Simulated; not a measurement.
# Cr2O8Cu2, PBE +U: a self-consistent calculation at fixed positions

Program: an electronic-structure code (development build), plane waves with its own PAW datasets. The cell is a known structure type with other elements put in, at an estimated volume. It was generated, and needn't be a real material.

## Input

Lengths are in Å, energies in eV and positions fractional. Keys for the starting density, mixing and convergence are left out.

```yaml
crystal:
  lattice:
    - [2.77364921, 4.08874173, 0.0]
    - [2.77364921, -4.08874173, 0.0]
    - [0.0, 0.0, -5.95477884]
  atoms:
    - { symbol: Cr, position: [0.0, 0.0, 0.0] }
    - { symbol: Cr, position: [0.0, 0.0, 0.5] }
    - { symbol: O, position: [0.241, 0.759, 0.974] }
    - { symbol: O, position: [0.759, 0.241, 0.474] }
    - { symbol: O, position: [0.759, 0.241, 0.026] }
    - { symbol: O, position: [0.241, 0.759, 0.526] }
    - { symbol: O, position: [0.726, 0.776, 0.75] }
    - { symbol: O, position: [0.274, 0.224, 0.25] }
    - { symbol: O, position: [0.776, 0.726, 0.25] }
    - { symbol: O, position: [0.224, 0.274, 0.75] }
    - { symbol: Cu, position: [0.355, 0.645, 0.75] }
    - { symbol: Cu, position: [0.645, 0.355, 0.25] }
kpoints:
  mp_grid: { grid: [4, 4, 3], shift: [0.0, 0.0, 0.5] }
magnetization:
  spin_polarized: true
scf:
  occupations: { method: cold, width: 0.0708 }
hamiltonian:
  pseudopotentials: { kind: paw }
  xc: pbe
  hubbard:
    projectors: atomic
    sites: [{ species: Cu, l: d, u: 4.31, j: 0.72 }]
basis:
  ecutwfc: 420
```

## Result

- Free energy: -24529.5836 eV per cell, -2044.1320 eV per atom (its zero depends on the PAW datasets)
- Energy extrapolated to zero smearing: -24529.5846 eV per cell
- Valence electrons: 114
- k-points at the start of the run: 14
- Spin: collinear
- Total spin moment of the cell: about -1.7 μB

Electrons near each atom are the smooth valence density's integral over a sphere (radii in Å: Cr 1.40, O 0.95, Cu 1.40). The spheres may overlap, only waves up to 11 Å⁻¹ are summed, and the values aren't ionic charges. The spin moments are the program's own, from other spheres that don't overlap.

| Atom | Electrons | Spin moment, μB |
|---|---|---|
| Cr 1 | 13.75 | 1.61 |
| Cr 2 | 13.75 | 1.61 |
| O 3 | 5.65 | -0.52 |
| O 4 | 5.65 | -0.52 |
| O 5 | 5.65 | -0.52 |
| O 6 | 5.65 | -0.52 |
| O 7 | 5.67 | -0.28 |
| O 8 | 5.67 | -0.28 |
| O 9 | 5.67 | -0.28 |
| O 10 | 5.67 | -0.28 |
| Cu 11 | 21.75 | -0.78 |
| Cu 12 | 21.75 | -0.78 |

Long-wave Fourier components of the smooth valence density, as its integral over the cell times exp(-iG·r), in electrons:

| h k l | d, Å | Re | Im |
|---|---|---|---|
| 0 1 0 | 4.591 | 3.70 | 0.00 |
| 1 0 0 | 4.591 | 3.70 | 0.00 |
| 1 -1 0 | 4.089 | 12.7 | 0.00 |
| 0 1 1 | 3.636 | -27.5 | 0.00 |
| 0 1 -1 | 3.636 | 27.5 | 0.00 |
| 1 0 1 | 3.636 | 27.5 | 0.00 |
| 1 0 -1 | 3.636 | -27.5 | 0.00 |
| 1 -1 1 | 3.371 | -34.5 | 0.00 |
| 1 -1 -1 | 3.371 | 34.5 | 0.00 |
| 0 0 2 | 2.977 | -11.4 | 0.00 |
| 1 1 0 | 2.774 | 45.1 | 0.00 |
| 0 1 2 | 2.498 | 32.9 | 0.00 |
| 0 1 -2 | 2.498 | 32.9 | 0.00 |
| 1 0 2 | 2.498 | 32.9 | 0.00 |

This state isn't known to be the ground state.
